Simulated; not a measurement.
# Cu2La2S2O2, r2SCAN: a self-consistent calculation at fixed positions

Program: an electronic-structure code (development build), plane waves with its own PAW datasets. The cell is a known structure type with other elements put in, at an estimated volume. It was generated, and needn't be a real material.

## Input

Lengths are in Å, energies in eV and positions fractional. Keys for the starting density, mixing and convergence are left out.

```yaml
crystal:
  lattice:
    - [4.02729, 0.0, 0.0]
    - [0.0, 4.02729, 0.0]
    - [0.0, 0.0, 8.711346]
  atoms:
    - { symbol: Cu, position: [0.25, 0.75, 0.5] }
    - { symbol: Cu, position: [0.75, 0.25, 0.5] }
    - { symbol: La, position: [0.25, 0.25, 0.1398] }
    - { symbol: La, position: [0.75, 0.75, 0.8602] }
    - { symbol: S, position: [0.25, 0.25, 0.6698] }
    - { symbol: S, position: [0.75, 0.75, 0.3302] }
    - { symbol: O, position: [0.25, 0.75, 0.0] }
    - { symbol: O, position: [0.75, 0.25, 0.0] }
kpoints:
  mp_grid: { grid: [5, 5, 2], shift: [0.0, 0.0, 0.5] }
magnetization:
  spin_polarized: false
scf:
  occupations: { method: fermi_dirac, width: 0.0472 }
  lower_state_search: "off"
hamiltonian:
  pseudopotentials: { kind: paw }
  xc: r2scan
basis:
  ecutwfc: 500
```

## Result

- Free energy: -28753.3678 eV per cell, -3594.1710 eV per atom (its zero depends on the PAW datasets)
- Energy extrapolated to zero smearing: -28753.3678 eV per cell
- Valence electrons: 84
- k-points at the start of the run: 6
- Spin: not polarised

Electrons near each atom are the smooth valence density's integral over a sphere (radii in Å: Cu 1.40, La 1.40, S 1.32, O 0.95). The spheres may overlap, only waves up to 11 Å⁻¹ are summed, and the values aren't ionic charges.

| Atom | Electrons |
|---|---|
| Cu 1 | 18.35 |
| Cu 2 | 18.35 |
| La 3 | 8.29 |
| La 4 | 8.29 |
| S 5 | 5.39 |
| S 6 | 5.39 |
| O 7 | 5.78 |
| O 8 | 5.78 |

Long-wave Fourier components of the smooth valence density, as its integral over the cell times exp(-iG·r), in electrons:

| h k l | d, Å | Re | Im |
|---|---|---|---|
| 0 0 1 | 8.711 | -18.0 | 0.00 |
| 0 0 2 | 4.356 | 37.1 | 0.00 |
| 0 1 1 | 3.656 | -2.04 | 0.00 |
| 0 1 -1 | 3.656 | 2.04 | 0.00 |
| 1 0 1 | 3.656 | -2.04 | 0.00 |
| 1 0 -1 | 3.656 | 2.04 | 0.00 |
| 0 1 2 | 2.957 | -12.1 | 0.00 |
| 0 1 -2 | 2.957 | 12.1 | 0.00 |
| 1 0 2 | 2.957 | -12.1 | 0.00 |
| 1 0 -2 | 2.957 | 12.1 | 0.00 |
| 0 0 3 | 2.904 | -21.5 | 0.00 |
| 1 1 0 | 2.848 | 25.3 | 0.00 |
| 1 -1 0 | 2.848 | -25.3 | 0.00 |
| 1 1 1 | 2.707 | -21.5 | 0.00 |

This state isn't known to be the ground state.
